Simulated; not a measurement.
# La4Ni6, PBE: a self-consistent calculation at fixed positions

Program: an electronic-structure code (development build), plane waves with its own PAW datasets. The cell is a known structure type with other elements put in, then strained and with its atoms displaced. It was generated, and needn't be a real material.

## Input

Lengths are in Å, energies in eV and positions fractional. Keys for the starting density, mixing and convergence are left out.

```yaml
crystal:
  lattice:
    - [5.005061, 0.044189, 0.123991]
    - [2.45541, -5.164337, 0.004922]
    - [-0.19931, -0.086035, -7.803613]
  atoms:
    - { symbol: La, position: [0.153832, 0.673325, 0.576404] }
    - { symbol: La, position: [0.361605, 0.30799, 0.090491] }
    - { symbol: La, position: [0.834124, 0.316192, 0.427422] }
    - { symbol: La, position: [0.632967, 0.718408, 0.93229] }
    - { symbol: Ni, position: [0.689794, 0.199313, 0.744464] }
    - { symbol: Ni, position: [0.793821, 0.82321, 0.24513] }
    - { symbol: Ni, position: [0.359639, 0.828354, 0.238596] }
    - { symbol: Ni, position: [0.160463, 0.164074, 0.761081] }
    - { symbol: Ni, position: [0.051156, 0.976417, 0.991377] }
    - { symbol: Ni, position: [0.529301, 0.937655, 0.483924] }
kpoints:
  mp_grid: { grid: [4, 4, 3], shift: [0.5, 0.5, 0.0] }
magnetization:
  spin_polarized: false
scf:
  occupations: { method: fermi_dirac, width: 0.0596 }
  lower_state_search: "off"
hamiltonian:
  pseudopotentials: { kind: paw }
  xc: pbe
basis:
  ecutwfc: 420
```

## Result

- Free energy: -60040.4285 eV per cell, -6004.0429 eV per atom (its zero depends on the PAW datasets)
- Energy extrapolated to zero smearing: -60040.3708 eV per cell
- Valence electrons: 152
- k-points at the start of the run: 24
- Spin: not polarised

Electrons near each atom are the smooth valence density's integral over a sphere (radii in Å: La 1.40, Ni 1.38). The spheres may overlap, only waves up to 11 Å⁻¹ are summed, and the values aren't ionic charges.

| Atom | Electrons |
|---|---|
| La 1 | 8.32 |
| La 2 | 8.29 |
| La 3 | 8.34 |
| La 4 | 8.41 |
| Ni 5 | 17.60 |
| Ni 6 | 17.88 |
| Ni 7 | 17.93 |
| Ni 8 | 17.68 |
| Ni 9 | 17.71 |
| Ni 10 | 17.66 |

Long-wave Fourier components of the smooth valence density, as its integral over the cell times exp(-iG·r), in electrons:

| h k l | d, Å | Re | Im |
|---|---|---|---|
| 0 0 1 | 7.795 | 2.13 | -1.75 |
| 0 1 0 | 5.185 | 48.9 | 8.31 |
| 1 0 0 | 4.534 | -5.39 | 2.36 |
| 1 1 0 | 4.474 | -0.84 | -13.0 |
| 0 1 1 | 4.360 | 49.5 | -3.22 |
| 0 1 -1 | 4.275 | -41.2 | -0.14 |
| 1 0 -1 | 4.016 | 14.5 | -20.5 |
| 1 1 -1 | 3.941 | 17.8 | -14.3 |
| 0 0 2 | 3.897 | -17.2 | 1.53 |
| 1 0 1 | 3.829 | 19.6 | 1.41 |
| 1 1 1 | 3.822 | 17.9 | 10.6 |
| 0 1 2 | 3.148 | 0.20 | 13.1 |
| 0 1 -2 | 3.084 | -2.48 | 4.11 |
| 1 0 -2 | 3.039 | 11.0 | -6.01 |

This state isn't known to be the ground state.
